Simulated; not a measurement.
# Ga10Y4, r2SCAN: a self-consistent calculation at fixed positions

Program: an electronic-structure code (development build), plane waves with its own PAW datasets. The cell is a known structure type with other elements put in, then strained and with its atoms displaced. It was generated, and needn't be a real material.

## Input

Lengths are in Å, energies in eV and positions fractional. Keys for the starting density, mixing and convergence are left out.

```yaml
crystal:
  lattice:
    - [9.53967, -0.075463, -0.015138]
    - [-0.075463, 9.583794, -0.124138]
    - [-0.00463, -0.037966, 2.927299]
  atoms:
    - { symbol: Ga, position: [0.500889, 0.996865, 0.047716] }
    - { symbol: Ga, position: [0.007392, 0.506913, 0.046659] }
    - { symbol: Ga, position: [0.214917, 0.061022, 0.070594] }
    - { symbol: Ga, position: [0.930507, 0.205548, 0.977343] }
    - { symbol: Ga, position: [0.804562, 0.942914, 0.024729] }
    - { symbol: Ga, position: [0.065564, 0.801181, 0.024651] }
    - { symbol: Ga, position: [0.710104, 0.428679, 0.033746] }
    - { symbol: Ga, position: [0.441329, 0.291085, 0.935034] }
    - { symbol: Ga, position: [0.291596, 0.561383, 0.035547] }
    - { symbol: Ga, position: [0.544239, 0.721102, 0.001827] }
    - { symbol: "Y", position: [0.671007, 0.183052, 0.529058] }
    - { symbol: "Y", position: [0.824733, 0.673718, 0.477689] }
    - { symbol: "Y", position: [0.319722, 0.81707, 0.511475] }
    - { symbol: "Y", position: [0.182031, 0.338979, 0.540888] }
kpoints:
  mp_grid: { grid: [2, 2, 6], shift: [0.5, 0.0, 0.0] }
magnetization:
  spin_polarized: false
scf:
  occupations: { method: cold, width: 0.0504 }
  lower_state_search: "off"
hamiltonian:
  pseudopotentials: { kind: paw }
  xc: r2scan
basis:
  ecutwfc: 500
```

## Result

- Free energy: -53343.6014 eV per cell, -3810.2572 eV per atom (its zero depends on the PAW datasets)
- Energy extrapolated to zero smearing: -53343.6005 eV per cell
- Valence electrons: 174
- k-points at the start of the run: 12
- Spin: not polarised

Electrons near each atom are the smooth valence density's integral over a sphere (radii in Å: Ga 1.40, Y 1.40). The spheres may overlap, only waves up to 11 Å⁻¹ are summed, and the values aren't ionic charges.

| Atom | Electrons |
|---|---|
| Ga 1 | 12.18 |
| Ga 2 | 12.19 |
| Ga 3 | 11.97 |
| Ga 4 | 12.00 |
| Ga 5 | 11.99 |
| Ga 6 | 12.07 |
| Ga 7 | 12.07 |
| Ga 8 | 12.07 |
| Ga 9 | 12.15 |
| Ga 10 | 12.07 |
| Y 11 | 9.25 |
| Y 12 | 9.15 |
| Y 13 | 9.26 |
| Y 14 | 9.23 |

Long-wave Fourier components of the smooth valence density, as its integral over the cell times exp(-iG·r), in electrons:

| h k l | d, Å | Re | Im |
|---|---|---|---|
| 0 1 0 | 9.581 | 0.64 | 0.23 |
| 1 0 0 | 9.539 | -0.66 | -2.15 |
| 1 -1 0 | 6.814 | -11.9 | 0.36 |
| 1 1 0 | 6.707 | -4.46 | 2.76 |
| 0 2 0 | 4.790 | -3.58 | 3.00 |
| 2 0 0 | 4.769 | -2.84 | 3.17 |
| 1 -2 0 | 4.308 | 4.10 | -0.84 |
| 2 -1 0 | 4.297 | 3.21 | -1.53 |
| 1 2 0 | 4.254 | 4.02 | -2.79 |
| 2 1 0 | 4.243 | 0.68 | 4.76 |
| 2 -2 0 | 3.407 | -24.1 | -0.90 |
| 2 2 0 | 3.353 | -16.0 | -0.73 |
| 0 3 0 | 3.193 | -0.41 | -0.80 |
| 3 0 0 | 3.180 | -5.73 | 1.67 |

This state isn't known to be the ground state.
